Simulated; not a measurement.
# PdCl4Sr2, a composed functional: a self-consistent calculation at fixed positions

Program: an electronic-structure code (development build), plane waves with its own PAW datasets. The cell is a known structure type with other elements put in, then strained and with its atoms displaced. It was generated, and needn't be a real material.

## Input

Lengths are in Å, energies in eV and positions fractional. Keys for the starting density, mixing and convergence are left out.

```yaml
crystal:
  lattice:
    - [6.888356, 0.013849, 0.056649]
    - [0.013849, 6.931455, -0.083179]
    - [0.032945, -0.048373, 3.909973]
  atoms:
    - { symbol: Pd, position: [0.010915, 0.99922, 0.003137] }
    - { symbol: Cl, position: [0.256268, 0.223723, 0.981258] }
    - { symbol: Cl, position: [0.769437, 0.207872, 0.979906] }
    - { symbol: Cl, position: [0.760335, 0.790507, 0.042792] }
    - { symbol: Cl, position: [0.218506, 0.745799, 0.036849] }
    - { symbol: Sr, position: [0.505772, 0.019731, 0.481861] }
    - { symbol: Sr, position: [0.01443, 0.492088, 0.470875] }
kpoints:
  mp_grid: { grid: [3, 3, 5], shift: [0.5, 0.5, 0.0] }
magnetization:
  spin_polarized: false
scf:
  occupations: { method: methfessel_paxton, width: 0.0122 }
  lower_state_search: "off"
hamiltonian:
  pseudopotentials: { kind: paw }
  xc: { exchange: { pbe: 0.38, b88: 0.62 }, correlation: lyp }
basis:
  ecutwfc: 420
```

## Result

- Free energy: -18426.5338 eV per cell, -2632.3620 eV per atom (its zero depends on the PAW datasets)
- Energy extrapolated to zero smearing: -18426.5337 eV per cell
- Valence electrons: 66
- k-points at the start of the run: 23
- Spin: not polarised

Electrons near each atom are the smooth valence density's integral over a sphere (radii in Å: Pd 1.40, Cl 1.28, Sr 1.40). The spheres may overlap, only waves up to 11 Å⁻¹ are summed, and the values aren't ionic charges.

| Atom | Electrons |
|---|---|
| Pd 1 | 17.80 |
| Cl 2 | 6.37 |
| Cl 3 | 6.43 |
| Cl 4 | 6.38 |
| Cl 5 | 6.37 |
| Sr 6 | 8.00 |
| Sr 7 | 7.96 |

Long-wave Fourier components of the smooth valence density, as its integral over the cell times exp(-iG·r), in electrons:

| h k l | d, Å | Re | Im |
|---|---|---|---|
| 0 1 0 | 6.930 | 20.5 | -1.21 |
| 1 0 0 | 6.888 | 18.5 | -1.49 |
| 1 1 0 | 4.896 | 1.57 | 3.49 |
| 1 -1 0 | 4.875 | 1.73 | 0.30 |
| 0 0 1 | 3.909 | 20.7 | -3.27 |
| 0 2 0 | 3.465 | 7.95 | -2.42 |
| 2 0 0 | 3.444 | 7.11 | -2.96 |
| 0 1 -1 | 3.441 | 12.4 | 0.76 |
| 1 0 1 | 3.424 | 14.2 | -1.42 |
| 1 0 -1 | 3.375 | 13.9 | 0.23 |
| 0 1 1 | 3.369 | 18.0 | 0.90 |
| 1 2 0 | 3.101 | 9.65 | 1.29 |
| 1 -1 1 | 3.094 | 21.5 | 0.61 |
| 1 -2 0 | 3.090 | 12.3 | -2.09 |

This state isn't known to be the ground state.
